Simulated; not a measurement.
# Li2Rh2Sn8, r2SCAN with spin-orbit coupling: a self-consistent calculation at fixed positions

Program: an electronic-structure code (development build), plane waves with its own PAW datasets. The cell is strained, with displaced atoms. It was generated, and needn't be a real material.

## Input

Lengths are in Å, energies in eV and positions fractional. Keys for the starting density, mixing and convergence are left out.

```yaml
crystal:
  lattice:
    - [0.06522, 6.453689, 0.049459]
    - [6.350637, 0.06522, 0.022852]
    - [3.188217, 3.216793, -5.551389]
  atoms:
    - { symbol: Li, position: [0.006863, 0.988663, 0.006514] }
    - { symbol: Li, position: [0.509166, 0.508434, 0.992639] }
    - { symbol: Rh, position: [0.257629, 0.255968, 0.498493] }
    - { symbol: Rh, position: [0.745048, 0.754525, 0.500358] }
    - { symbol: Sn, position: [0.702357, 0.517667, 0.259062] }
    - { symbol: Sn, position: [0.520784, 0.024903, 0.263353] }
    - { symbol: Sn, position: [0.030223, 0.20475, 0.270191] }
    - { symbol: Sn, position: [0.198961, 0.699977, 0.270885] }
    - { symbol: Sn, position: [0.806401, 0.304215, 0.720495] }
    - { symbol: Sn, position: [0.969981, 0.781371, 0.735255] }
    - { symbol: Sn, position: [0.479961, 0.961147, 0.736009] }
    - { symbol: Sn, position: [0.289887, 0.472581, 0.727743] }
kpoints:
  mp_grid: { grid: [3, 3, 3], shift: [0.0, 0.5, 0.0] }
magnetization:
  noncollinear: true
  spin_orbit: true
scf:
  occupations: { method: fermi_dirac }
hamiltonian:
  pseudopotentials: { kind: paw_fr }
  xc: r2scan
basis:
  ecutwfc: 500
```

## Result

- Free energy: -61457.5230 eV per cell, -5121.4602 eV per atom (its zero depends on the PAW datasets)
- Energy extrapolated to zero smearing: -61457.4665 eV per cell
- Valence electrons: 152
- k-points at the start of the run: 14
- Spin: spinor wavefunctions, with every site's spin moment under 0.01 μB

Electrons near each atom are the smooth valence density's integral over a sphere (radii in Å: Li 1.40, Rh 1.40, Sn 1.40). The spheres may overlap, only waves up to 11 Å⁻¹ are summed, and the values aren't ionic charges.

| Atom | Electrons |
|---|---|
| Li 1 | 2.95 |
| Li 2 | 3.03 |
| Rh 3 | 16.52 |
| Rh 4 | 16.51 |
| Sn 5 | 12.37 |
| Sn 6 | 12.35 |
| Sn 7 | 12.35 |
| Sn 8 | 12.40 |
| Sn 9 | 12.37 |
| Sn 10 | 12.37 |
| Sn 11 | 12.37 |
| Sn 12 | 12.38 |

Long-wave Fourier components of the smooth valence density, as its integral over the cell times exp(-iG·r), in electrons:

| h k l | d, Å | Re | Im |
|---|---|---|---|
| 1 0 0 | 5.625 | -0.03 | -0.19 |
| 0 0 1 | 5.587 | -35.1 | -0.25 |
| 1 0 1 | 5.551 | -0.95 | 1.19 |
| 0 1 0 | 5.537 | -2.31 | 0.94 |
| 0 1 1 | 5.504 | -1.20 | -0.11 |
| 1 1 1 | 4.572 | 8.48 | -3.51 |
| 1 -1 0 | 4.480 | 6.94 | 1.01 |
| 1 1 0 | 3.566 | -19.8 | -0.14 |
| 1 1 2 | 3.511 | -17.0 | 1.19 |
| 1 -1 -1 | 3.505 | -15.6 | -1.30 |
| 1 -1 1 | 3.486 | -18.8 | -2.44 |
| 1 0 -1 | 3.247 | 0.80 | -0.17 |
| 2 0 1 | 3.226 | -3.26 | -1.15 |
| 0 1 -1 | 3.222 | 2.39 | 2.10 |

This state isn't known to be the ground state.
